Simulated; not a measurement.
# CeOs2Si2, r2SCAN +U with spin-orbit coupling: a self-consistent calculation at fixed positions

Program: an electronic-structure code (development build), plane waves with its own PAW datasets. The cell is a known structure type with other elements put in, at an estimated volume. It was generated, and needn't be a real material.

## Input

Lengths are in Å, energies in eV and positions fractional. Keys for the starting density, mixing and convergence are left out.

```yaml
crystal:
  lattice:
    - [0.0, 4.293891, 0.0]
    - [4.293891, 0.0, 0.0]
    - [2.146946, 2.146946, -5.016704]
  atoms:
    - { symbol: Ce, position: [0.0, 0.0, 0.0], spin: 1, spin_axis: [0.30455, -0.25685, 0.91721] }
    - { symbol: Os, position: [0.75, 0.25, 0.5], spin: 2, spin_axis: [0.30455, -0.25685, 0.91721] }
    - { symbol: Os, position: [0.25, 0.75, 0.5], spin: 2, spin_axis: [0.30455, -0.25685, 0.91721] }
    - { symbol: Si, position: [0.375, 0.375, 0.25] }
    - { symbol: Si, position: [0.625, 0.625, 0.75] }
kpoints:
  mp_grid: { grid: [5, 5, 4], shift: [0.5, 0.5, 0.0] }
magnetization:
  noncollinear: true
  spin_orbit: true
scf:
  occupations: { method: fermi_dirac, width: 0.0956 }
hamiltonian:
  pseudopotentials: { kind: paw_fr }
  xc: r2scan
  hubbard:
    projectors: all-electron-ortho-atomic
    sites:
      - { species: Ce, l: f, u_eff: 3.65 }
      - { species: Os, l: d, u_eff: 3.21 }
basis:
  ecutwfc: 500
```

## Result

- Free energy: -30595.5009 eV per cell, -6119.1002 eV per atom (its zero depends on the PAW datasets)
- Energy extrapolated to zero smearing: -30595.4648 eV per cell
- Valence electrons: 52
- k-points at the start of the run: 51
- Spin: spinor wavefunctions
- Total spin moment of the cell: about (0.3, -0.3, 0.9) μB

Electrons near each atom are the smooth valence density's integral over a sphere (radii in Å: Ce 1.40, Os 1.40, Si 1.40). The spheres may overlap, only waves up to 11 Å⁻¹ are summed, and the values aren't ionic charges. The spin moments are the program's own, under a smooth weight round each atom that overlaps its neighbours', so an atom can show some of a neighbour's spin and they needn't add up to the total.

| Atom | Electrons | Spin moment (x, y, z), μB |
|---|---|---|
| Ce 1 | 9.25 | 0.27, -0.23, 0.83 |
| Os 2 | 14.99 | -0.01, 0.00, -0.02 |
| Os 3 | 14.99 | -0.01, 0.00, -0.02 |
| Si 4 | 3.76 | 0.00, 0.00, 0.00 |
| Si 5 | 3.76 | 0.00, 0.00, 0.00 |

Eigenvalues of the Hubbard occupation matrices (spin and orbital together):

- Ce 1 4f: 0.01 0.01 0.01 0.01 0.01 0.01 0.01 0.01 0.01 0.01 0.01 0.01 0.01 0.98
- Os 2 5d: 0.58 0.58 0.70 0.70 0.71 0.71 0.81 0.82 0.82 0.83
- Os 3 5d: 0.58 0.58 0.70 0.70 0.71 0.71 0.81 0.82 0.82 0.83

Long-wave Fourier components of the smooth valence density, as its integral over the cell times exp(-iG·r), in electrons:

| h k l | d, Å | Re | Im |
|---|---|---|---|
| 0 0 1 | 5.017 | -17.9 | 0.00 |
| 0 1 1 | 3.948 | 3.92 | 0.00 |
| 1 0 1 | 3.948 | 3.91 | 0.00 |
| 0 1 0 | 3.948 | 3.92 | 0.00 |
| 1 0 0 | 3.948 | 3.91 | 0.00 |
| 1 -1 0 | 3.036 | -11.7 | 0.00 |
| 1 1 1 | 3.036 | -11.7 | 0.00 |
| 0 1 2 | 2.639 | 4.53 | 0.00 |
| 1 0 2 | 2.639 | 4.51 | 0.00 |
| 0 1 -1 | 2.639 | 4.52 | 0.00 |
| 1 0 -1 | 2.639 | 4.51 | 0.00 |
| 1 1 2 | 2.598 | 18.9 | 0.00 |
| 1 -1 1 | 2.598 | 18.9 | 0.00 |
| 1 -1 -1 | 2.598 | 18.9 | 0.00 |

This state isn't known to be the ground state. An open f shell has many self-consistent states, and a run often ends in a higher one.
